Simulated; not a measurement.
# MnBa2, a composed functional: a self-consistent calculation at fixed positions

Program: an electronic-structure code (development build), plane waves with its own PAW datasets. The cell is a known structure type with other elements put in, at an estimated volume. It was generated, and needn't be a real material.

## Input

Lengths are in Å, energies in eV and positions fractional. Keys for the starting density, mixing and convergence are left out.

```yaml
crystal:
  lattice:
    - [3.994923, 0.0, 0.0]
    - [-1.997462, 3.459708, 0.0]
    - [0.0, 0.0, 6.473449]
  atoms:
    - { symbol: Mn, position: [0.0, 0.0, 0.0] }
    - { symbol: Ba, position: [0.33333, 0.66667, 0.25] }
    - { symbol: Ba, position: [0.66667, 0.33333, 0.75] }
kpoints:
  mp_grid: { grid: [5, 5, 3], shift: [0.0, 0.0, 0.0] }
magnetization:
  spin_polarized: false
scf:
  occupations: { method: fermi_dirac }
  lower_state_search: "off"
hamiltonian:
  pseudopotentials: { kind: paw }
  xc: { exchange: { b88: 0.78, rpbe: 0.22 }, correlation: pbe }
basis:
  ecutwfc: 420
```

## Result

- Free energy: -15841.6653 eV per cell, -5280.5551 eV per atom (its zero depends on the PAW datasets)
- Energy extrapolated to zero smearing: -15841.5372 eV per cell
- Valence electrons: 35
- k-points at the start of the run: 12
- Spin: not polarised

Electrons near each atom are the smooth valence density's integral over a sphere (radii in Å: Mn 1.40, Ba 1.40). The spheres may overlap, only waves up to 11 Å⁻¹ are summed, and the values aren't ionic charges.

| Atom | Electrons |
|---|---|
| Mn 1 | 14.59 |
| Ba 2 | 7.58 |
| Ba 3 | 7.58 |

Long-wave Fourier components of the smooth valence density, as its integral over the cell times exp(-iG·r), in electrons:

| h k l | d, Å | Re | Im |
|---|---|---|---|
| 0 0 1 | 6.473 | 13.9 | 0.00 |
| 0 1 0 | 3.460 | 7.05 | 0.00 |
| 1 0 0 | 3.460 | 7.05 | 0.00 |
| 1 -1 0 | 3.460 | 7.05 | 0.00 |
| 0 0 2 | 3.237 | 3.15 | 0.00 |
| 0 1 1 | 3.051 | 16.7 | 0.00 |
| 0 1 -1 | 3.051 | 4.48 | 0.00 |
| 1 0 1 | 3.051 | 4.48 | 0.00 |
| 1 0 -1 | 3.051 | 16.7 | 0.00 |
| 1 -1 1 | 3.051 | 16.7 | 0.00 |
| 1 -1 -1 | 3.051 | 4.48 | 0.00 |
| 0 1 2 | 2.364 | 10.5 | 0.00 |
| 0 1 -2 | 2.364 | 10.8 | 0.00 |
| 1 0 2 | 2.364 | 10.8 | 0.00 |

This state isn't known to be the ground state.
